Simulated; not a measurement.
# B8W8Co8, PBE: a self-consistent calculation at fixed positions

Program: an electronic-structure code (development build), plane waves with its own PAW datasets. The cell is strained, with displaced atoms. It was generated, and needn't be a real material.

## Input

Lengths are in Å, energies in eV and positions fractional. Keys for the starting density, mixing and convergence are left out.

```yaml
crystal:
  lattice:
    - [5.662789, 0.00466, -0.025684]
    - [0.005196, 6.673682, 0.108252]
    - [-0.029739, 0.112409, 6.862751]
  atoms:
    - { symbol: B, position: [0.765106, 0.104196, 0.606819] }
    - { symbol: B, position: [0.783599, 0.628738, 0.623609] }
    - { symbol: B, position: [0.74936, 0.379105, 0.115247] }
    - { symbol: B, position: [0.739167, 0.870307, 0.119462] }
    - { symbol: B, position: [0.267169, 0.131026, 0.898107] }
    - { symbol: B, position: [0.248095, 0.630597, 0.877603] }
    - { symbol: B, position: [0.227394, 0.388272, 0.380882] }
    - { symbol: B, position: [0.216105, 0.880035, 0.400862] }
    - { symbol: W, position: [0.039464, 0.136793, 0.162848] }
    - { symbol: W, position: [0.021212, 0.621061, 0.151794] }
    - { symbol: W, position: [0.49821, 0.382208, 0.670199] }
    - { symbol: W, position: [0.486722, 0.870143, 0.692219] }
    - { symbol: W, position: [0.499037, 0.132561, 0.30331] }
    - { symbol: W, position: [0.512429, 0.604788, 0.337867] }
    - { symbol: W, position: [0.959955, 0.376779, 0.810496] }
    - { symbol: W, position: [0.965349, 0.898277, 0.817738] }
    - { symbol: Co, position: [0.133596, 0.114979, 0.540842] }
    - { symbol: Co, position: [0.140615, 0.631978, 0.557468] }
    - { symbol: Co, position: [0.364843, 0.386418, 0.071494] }
    - { symbol: Co, position: [0.374213, 0.861316, 0.046219] }
    - { symbol: Co, position: [0.651555, 0.146784, 0.926217] }
    - { symbol: Co, position: [0.644515, 0.607309, 0.933082] }
    - { symbol: Co, position: [0.863942, 0.366229, 0.438679] }
    - { symbol: Co, position: [0.846136, 0.881949, 0.435846] }
kpoints:
  mp_grid: { grid: [3, 3, 3], shift: [0.5, 0.0, 0.5] }
magnetization:
  spin_polarized: false
scf:
  occupations: { method: fermi_dirac }
  lower_state_search: "off"
hamiltonian:
  pseudopotentials: { kind: paw }
  xc: pbe
basis:
  ecutwfc: 420
```

## Result

- Free energy: -125341.7701 eV per cell, -5222.5738 eV per atom (its zero depends on the PAW datasets)
- Energy extrapolated to zero smearing: -125341.5642 eV per cell
- Valence electrons: 272
- k-points at the start of the run: 14
- Spin: not polarised

Electrons near each atom are the smooth valence density's integral over a sphere (radii in Å: B 1.15, W 1.40, Co 1.39). The spheres may overlap, only waves up to 11 Å⁻¹ are summed, and the values aren't ionic charges.

| Atom | Electrons |
|---|---|
| B 1 | 3.21 |
| B 2 | 3.14 |
| B 3 | 3.18 |
| B 4 | 2.94 |
| B 5 | 3.00 |
| B 6 | 3.07 |
| B 7 | 3.17 |
| B 8 | 3.10 |
| W 9 | 12.65 |
| W 10 | 12.59 |
| W 11 | 12.60 |
| W 12 | 12.59 |
| W 13 | 12.53 |
| W 14 | 12.59 |
| W 15 | 12.69 |
| W 16 | 12.62 |
| Co 17 | 17.56 |
| Co 18 | 17.53 |
| Co 19 | 17.63 |
| Co 20 | 17.41 |
| Co 21 | 17.56 |
| Co 22 | 17.60 |
| Co 23 | 17.47 |
| Co 24 | 17.50 |

Long-wave Fourier components of the smooth valence density, as the integral over the cell of the density times exp(-iG·r), in electrons:

| h k l | d, Å | Re | Im |
|---|---|---|---|
| 0 0 1 | 6.860 | 0.93 | 1.87 |
| 0 1 0 | 6.671 | -4.12 | -3.35 |
| 1 0 0 | 5.663 | -0.30 | 3.91 |
| 0 1 1 | 4.862 | -7.24 | 1.33 |
| 0 1 -1 | 4.706 | 1.05 | -1.93 |
| 1 0 -1 | 4.386 | -26.6 | 0.97 |
| 1 0 1 | 4.348 | -42.7 | 0.79 |
| 1 1 0 | 4.321 | 8.45 | -2.68 |
| 1 -1 0 | 4.313 | 1.27 | 1.04 |
| 1 -1 -1 | 3.698 | -4.20 | 3.97 |
| 1 1 1 | 3.680 | 2.05 | 3.87 |
| 1 1 -1 | 3.633 | -2.99 | -5.97 |
| 1 -1 1 | 3.606 | -2.93 | -7.30 |
| 0 0 2 | 3.430 | 40.1 | 3.12 |

This state isn't known to be the ground state. Spin polarisation was switched off, and a magnetic state may lie much lower.
